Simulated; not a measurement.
# HoRu2Si2, revPBE: a self-consistent calculation at fixed positions

Program: an electronic-structure code (development build), plane waves with its own PAW datasets. The cell is a known structure type with other elements put in, at an estimated volume. It was generated, and needn't be a real material.

## Input

Lengths are in Å, energies in eV and positions fractional. Keys for the starting density, mixing and convergence are left out.

```yaml
crystal:
  lattice:
    - [0.0, 3.982158, 0.0]
    - [3.982158, 0.0, 0.0]
    - [1.991079, 1.991079, -4.878119]
  atoms:
    - { symbol: Ho, position: [0.0, 0.0, 0.0] }
    - { symbol: Ru, position: [0.75, 0.25, 0.5] }
    - { symbol: Ru, position: [0.25, 0.75, 0.5] }
    - { symbol: Si, position: [0.375, 0.375, 0.25] }
    - { symbol: Si, position: [0.625, 0.625, 0.75] }
kpoints:
  mp_grid: { grid: [5, 5, 4], shift: [0.0, 0.0, 0.5] }
magnetization:
  spin_polarized: false
scf:
  occupations: { method: fermi_dirac }
  lower_state_search: "off"
hamiltonian:
  pseudopotentials: { kind: paw }
  xc: revpbe
basis:
  ecutwfc: 420
```

## Result

- Free energy: -24372.5881 eV per cell, -4874.5176 eV per atom (its zero depends on the PAW datasets)
- Energy extrapolated to zero smearing: -24372.2189 eV per cell
- Valence electrons: 61
- k-points at the start of the run: 30
- Spin: not polarised

Electrons near each atom are the smooth valence density's integral over a sphere (radii in Å: Ho 1.40, Ru 1.40, Si 1.40). The spheres may overlap, only waves up to 11 Å⁻¹ are summed, and the values aren't ionic charges.

| Atom | Electrons |
|---|---|
| Ho 1 | 19.00 |
| Ru 2 | 15.65 |
| Ru 3 | 15.65 |
| Si 4 | 4.21 |
| Si 5 | 4.21 |

Long-wave Fourier components of the smooth valence density, as its integral over the cell times exp(-iG·r), in electrons:

| h k l | d, Å | Re | Im |
|---|---|---|---|
| 0 0 1 | 4.878 | -8.94 | 0.00 |
| 0 1 0 | 3.687 | 12.9 | 0.00 |
| 0 1 1 | 3.687 | 12.9 | 0.00 |
| 1 0 0 | 3.687 | 12.9 | 0.00 |
| 1 0 1 | 3.687 | 12.9 | 0.00 |
| 1 1 1 | 2.816 | -3.44 | 0.00 |
| 1 -1 0 | 2.816 | -3.44 | 0.00 |
| 0 1 2 | 2.519 | 12.7 | 0.00 |
| 0 1 -1 | 2.519 | 12.7 | 0.00 |
| 1 0 2 | 2.519 | 12.7 | 0.00 |
| 1 0 -1 | 2.519 | 12.7 | 0.00 |
| 0 0 2 | 2.439 | 25.8 | 0.00 |
| 1 1 0 | 2.439 | 26.9 | 0.00 |
| 1 -1 1 | 2.439 | 26.9 | 0.00 |

This state isn't known to be the ground state.
